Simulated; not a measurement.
# SmIr5, PBE: a self-consistent calculation at fixed positions

Program: an electronic-structure code (development build), plane waves with its own PAW datasets. The cell is a known structure type with other elements put in, then strained and with its atoms displaced. It was generated, and needn't be a real material.

## Input

Lengths are in Å, energies in eV and positions fractional. Keys for the starting density, mixing and convergence are left out.

```yaml
crystal:
  lattice:
    - [5.287372, -0.003841, 0.03447]
    - [-2.647012, 4.630855, -0.02286]
    - [0.027692, -0.005218, 4.322227]
  atoms:
    - { symbol: Sm, position: [0.947126, 0.955887, 0.062034] }
    - { symbol: Ir, position: [0.558624, 0.032107, 0.493679] }
    - { symbol: Ir, position: [0.43293, 0.481321, 0.549317] }
    - { symbol: Ir, position: [0.99055, 0.520153, 0.561421] }
    - { symbol: Ir, position: [0.359696, 0.727989, 0.012552] }
    - { symbol: Ir, position: [0.608555, 0.285419, 0.017126] }
kpoints:
  mp_grid: { grid: [4, 4, 4], shift: [0.0, 0.0, 0.5] }
magnetization:
  spin_polarized: false
scf:
  occupations: { method: fermi_dirac }
  lower_state_search: "off"
hamiltonian:
  pseudopotentials: { kind: paw }
  xc: pbe
basis:
  ecutwfc: 420
```

## Result

- Free energy: -67917.0966 eV per cell, -11319.5161 eV per atom (its zero depends on the PAW datasets)
- Energy extrapolated to zero smearing: -67916.6886 eV per cell
- Valence electrons: 101
- k-points at the start of the run: 32
- Spin: not polarised

Electrons near each atom are the smooth valence density's integral over a sphere (radii in Å: Sm 1.40, Ir 1.40). The spheres may overlap, only waves up to 11 Å⁻¹ are summed, and the values aren't ionic charges.

| Atom | Electrons |
|---|---|
| Sm 1 | 13.78 |
| Ir 2 | 16.39 |
| Ir 3 | 16.13 |
| Ir 4 | 16.14 |
| Ir 5 | 16.26 |
| Ir 6 | 16.23 |

Long-wave Fourier components of the smooth valence density, as its integral over the cell times exp(-iG·r), in electrons:

| h k l | d, Å | Re | Im |
|---|---|---|---|
| 0 1 0 | 4.629 | -6.78 | 0.93 |
| 1 -1 0 | 4.594 | -16.6 | 2.27 |
| 1 0 0 | 4.588 | -18.9 | 2.16 |
| 0 0 1 | 4.322 | -0.81 | 1.52 |
| 1 -1 1 | 3.167 | 6.67 | -6.93 |
| 0 1 -1 | 3.163 | 13.1 | 15.0 |
| 1 0 1 | 3.162 | 4.79 | 0.54 |
| 0 1 1 | 3.155 | 14.0 | -5.90 |
| 1 0 -1 | 3.130 | -0.10 | 1.44 |
| 1 -1 -1 | 3.128 | 7.26 | -1.30 |
| 1 -2 0 | 2.667 | 13.9 | 1.87 |
| 1 1 0 | 2.663 | 11.8 | 14.9 |
| 2 -1 0 | 2.643 | 15.7 | -5.38 |
| 0 2 0 | 2.314 | 12.5 | 1.48 |

This state isn't known to be the ground state.
